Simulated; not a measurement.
# Mn2Br6Rb2, PBEsol with spin-orbit coupling: a self-consistent calculation at fixed positions

Program: an electronic-structure code (development build), plane waves with its own PAW datasets. The cell is a known structure type with other elements put in, then strained and with its atoms displaced. It was generated, and needn't be a real material.

## Input

Lengths are in Å, energies in eV and positions fractional. Keys for the starting density, mixing and convergence are left out.

```yaml
crystal:
  lattice:
    - [3.793317, 6.509343, -0.131878]
    - [-3.796038, 6.510914, -0.19197]
    - [0.051423, -0.16, 6.331507]
  atoms:
    - { symbol: Mn, position: [0.025687, 0.005433, 0.982329] }
    - { symbol: Mn, position: [0.994596, 0.011114, 0.514809] }
    - { symbol: Br, position: [0.131722, 0.140736, 0.25895] }
    - { symbol: Br, position: [0.869556, 0.297699, 0.714101] }
    - { symbol: Br, position: [0.66786, 0.175819, 0.273776] }
    - { symbol: Br, position: [0.866285, 0.846471, 0.794678] }
    - { symbol: Br, position: [0.150449, 0.674734, 0.23153] }
    - { symbol: Br, position: [0.323556, 0.80398, 0.808558] }
    - { symbol: Rb, position: [0.355561, 0.344441, 0.697247] }
    - { symbol: Rb, position: [0.688538, 0.66168, 0.21347] }
kpoints:
  mp_grid: { grid: [3, 3, 3], shift: [0.0, 0.5, 0.5] }
magnetization:
  noncollinear: true
  spin_orbit: true
scf:
  occupations: { method: fermi_dirac }
hamiltonian:
  pseudopotentials: { kind: paw_fr }
  xc: pbesol
basis:
  ecutwfc: 420
```

## Result

- Free energy: -30600.1141 eV per cell, -3060.0114 eV per atom (its zero depends on the PAW datasets)
- Energy extrapolated to zero smearing: -30599.9127 eV per cell
- Valence electrons: 90
- k-points at the start of the run: 14
- Spin: spinor wavefunctions, with every site's spin moment under 0.01 μB

Electrons near each atom are the smooth valence density's integral over a sphere (radii in Å: Mn 1.40, Br 1.40, Rb 1.40). The spheres may overlap, only waves up to 11 Å⁻¹ are summed, and the values aren't ionic charges.

| Atom | Electrons |
|---|---|
| Mn 1 | 14.69 |
| Mn 2 | 14.46 |
| Br 3 | 6.21 |
| Br 4 | 6.21 |
| Br 5 | 6.04 |
| Br 6 | 6.15 |
| Br 7 | 6.04 |
| Br 8 | 6.17 |
| Rb 9 | 7.43 |
| Rb 10 | 7.43 |

Long-wave Fourier components of the smooth valence density, as its integral over the cell times exp(-iG·r), in electrons:

| h k l | d, Å | Re | Im |
|---|---|---|---|
| 1 0 0 | 6.555 | 29.7 | -1.31 |
| 0 1 0 | 6.554 | 26.6 | -1.05 |
| 1 1 0 | 6.504 | 31.3 | -1.28 |
| 0 0 1 | 6.325 | 1.14 | 1.86 |
| 1 1 -1 | 4.652 | 3.49 | -8.44 |
| 0 1 -1 | 4.643 | -1.41 | 6.25 |
| 1 0 -1 | 4.578 | -3.75 | -3.63 |
| 1 0 1 | 4.526 | 4.54 | 0.03 |
| 0 1 1 | 4.465 | 3.96 | 10.5 |
| 1 1 1 | 4.425 | -3.86 | 0.57 |
| 1 -1 0 | 3.794 | 26.0 | -0.33 |
| 2 1 0 | 3.765 | 25.7 | -8.81 |
| 1 2 0 | 3.764 | 25.7 | -6.16 |
| 1 2 -1 | 3.311 | 2.21 | -1.31 |

A later search on this cell and these settings reached a state 340 meV per atom lower, so the state above isn't the ground state.
